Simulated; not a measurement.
# N4Mo4Si2Re, PBE: a self-consistent calculation at fixed positions

Program: an electronic-structure code (development build), plane waves with its own PAW datasets. The cell is a stack of two films. It was generated, and needn't be a real material.

## Input

Lengths are in Å, energies in eV and positions fractional. Keys for the starting density, mixing and convergence are left out.

```yaml
crystal:
  lattice:
    - [3.02618, -0.026774, -0.055405]
    - [0.026842, -3.07495, 0.02498]
    - [-0.237533, -0.106822, 13.408149]
  atoms:
    - { symbol: "N", position: [0.217374, 0.647151, 0.081032] }
    - { symbol: "N", position: [0.721728, 0.134255, 0.247081] }
    - { symbol: "N", position: [0.221904, 0.633317, 0.418391] }
    - { symbol: "N", position: [0.723322, 0.120148, 0.584025] }
    - { symbol: Mo, position: [0.725165, 0.147229, 0.081902] }
    - { symbol: Mo, position: [0.229581, 0.635811, 0.254859] }
    - { symbol: Mo, position: [0.717569, 0.131705, 0.419702] }
    - { symbol: Mo, position: [0.227481, 0.637566, 0.583117] }
    - { symbol: Si, position: [0.369072, 0.55248, 0.815306] }
    - { symbol: Si, position: [0.870396, 0.048328, 0.914901] }
    - { symbol: Re, position: [0.871816, 0.051295, 0.720032] }
kpoints:
  mp_grid: { grid: [6, 6, 2], shift: [0.5, 0.0, 0.0] }
magnetization:
  spin_polarized: false
scf:
  occupations: { method: fermi_dirac, width: 0.0119 }
  lower_state_search: "off"
hamiltonian:
  pseudopotentials: { kind: paw }
  xc: pbe
basis:
  ecutwfc: 420
```

## Result

- Free energy: -33498.3464 eV per cell, -3045.3042 eV per atom (its zero depends on the PAW datasets)
- Energy extrapolated to zero smearing: -33498.3440 eV per cell
- Valence electrons: 99
- k-points at the start of the run: 36
- Spin: not polarised

Electrons near each atom are the smooth valence density's integral over a sphere (radii in Å: N 1.02, Mo 1.40, Si 1.40, Re 1.40). The spheres may overlap, only waves up to 11 Å⁻¹ are summed, and the values aren't ionic charges.

| Atom | Electrons |
|---|---|
| N 1 | 4.92 |
| N 2 | 5.02 |
| N 3 | 5.06 |
| N 4 | 5.27 |
| Mo 5 | 12.99 |
| Mo 6 | 12.93 |
| Mo 7 | 12.99 |
| Mo 8 | 13.15 |
| Si 9 | 4.04 |
| Si 10 | 3.71 |
| Re 11 | 14.43 |

Long-wave Fourier components of the smooth valence density, as its integral over the cell times exp(-iG·r), in electrons:

| h k l | d, Å | Re | Im |
|---|---|---|---|
| 0 0 1 | 13.400 | -14.3 | -7.55 |
| 0 0 2 | 6.700 | -3.63 | -13.9 |
| 0 0 3 | 4.467 | 4.37 | -8.07 |
| 0 0 4 | 3.350 | 0.97 | -5.08 |
| 0 1 0 | 3.074 | 8.23 | -2.42 |
| 1 0 0 | 3.024 | 5.20 | 5.87 |
| 0 1 1 | 3.007 | 1.75 | 2.88 |
| 0 1 -1 | 2.986 | 0.45 | -9.29 |
| 1 0 -1 | 2.973 | 2.62 | -2.55 |
| 1 0 1 | 2.928 | -4.23 | 9.06 |
| 0 1 2 | 2.812 | -0.41 | -3.36 |
| 1 0 -2 | 2.795 | -4.27 | 4.33 |
| 0 1 -2 | 2.777 | -2.95 | -1.89 |
| 1 0 2 | 2.720 | -5.68 | -0.93 |

This state isn't known to be the ground state.
